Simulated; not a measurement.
# Lu3SiGa2Ru3, r2SCAN: a self-consistent calculation at fixed positions

Program: an electronic-structure code (development build), plane waves with its own PAW datasets. The cell is a known structure type with other elements put in, at an estimated volume. It was generated, and needn't be a real material.

## Input

Lengths are in Å, energies in eV and positions fractional. Keys for the starting density, mixing and convergence are left out.

```yaml
crystal:
  lattice:
    - [3.449254, 5.974282, 0.0]
    - [-3.449254, 5.974282, 0.0]
    - [0.0, 0.0, 4.209926]
  atoms:
    - { symbol: Lu, position: [0.566, 0.434, 0.5] }
    - { symbol: Lu, position: [0.434, 0.0, 0.5] }
    - { symbol: Lu, position: [0.0, 0.566, 0.5] }
    - { symbol: Si, position: [0.0, 0.0, 0.5] }
    - { symbol: Ga, position: [0.3333, 0.3334, 0.0] }
    - { symbol: Ga, position: [0.6667, 0.6666, 0.0] }
    - { symbol: Ru, position: [0.249, 0.751, 0.0] }
    - { symbol: Ru, position: [0.751, 0.0, 0.0] }
    - { symbol: Ru, position: [0.0, 0.249, 0.0] }
kpoints:
  mp_grid: { grid: [3, 3, 4], shift: [0.0, 0.0, 0.0] }
magnetization:
  spin_polarized: false
scf:
  occupations: { method: fermi_dirac }
  lower_state_search: "off"
hamiltonian:
  pseudopotentials: { kind: paw }
  xc: r2scan
basis:
  ecutwfc: 500
```

## Result

- Free energy: -70127.2352 eV per cell, -7791.9150 eV per atom (its zero depends on the PAW datasets)
- Energy extrapolated to zero smearing: -70127.0934 eV per cell
- Valence electrons: 153
- k-points at the start of the run: 12
- Spin: not polarised

Electrons near each atom are the smooth valence density's integral over a sphere (radii in Å: Lu 1.40, Si 1.40, Ga 1.40, Ru 1.40). The spheres may overlap, only waves up to 11 Å⁻¹ are summed, and the values aren't ionic charges.

| Atom | Electrons |
|---|---|
| Lu 1 | 22.84 |
| Lu 2 | 22.84 |
| Lu 3 | 22.84 |
| Si 4 | 3.25 |
| Ga 5 | 12.32 |
| Ga 6 | 12.32 |
| Ru 7 | 15.06 |
| Ru 8 | 15.06 |
| Ru 9 | 15.06 |

Long-wave Fourier components of the smooth valence density, as its integral over the cell times exp(-iG·r), in electrons:

| h k l | d, Å | Re | Im |
|---|---|---|---|
| 0 1 0 | 5.974 | -13.1 | 0.00 |
| 1 0 0 | 5.974 | -13.1 | 0.00 |
| 1 1 0 | 5.974 | -13.1 | 0.00 |
| 0 0 1 | 4.210 | -4.31 | 0.00 |
| 1 2 0 | 3.449 | -11.1 | -6.87 |
| 1 -1 0 | 3.449 | -11.1 | -6.87 |
| 2 1 0 | 3.449 | -11.1 | 6.87 |
| 0 1 1 | 3.441 | 15.0 | 0.00 |
| 0 1 -1 | 3.441 | 15.0 | 0.00 |
| 1 0 1 | 3.441 | 15.0 | 0.00 |
| 1 0 -1 | 3.441 | 15.0 | 0.00 |
| 1 1 1 | 3.441 | 15.0 | 0.00 |
| 1 1 -1 | 3.441 | 15.0 | 0.00 |
| 0 2 0 | 2.987 | 22.6 | 0.00 |

This state isn't known to be the ground state.
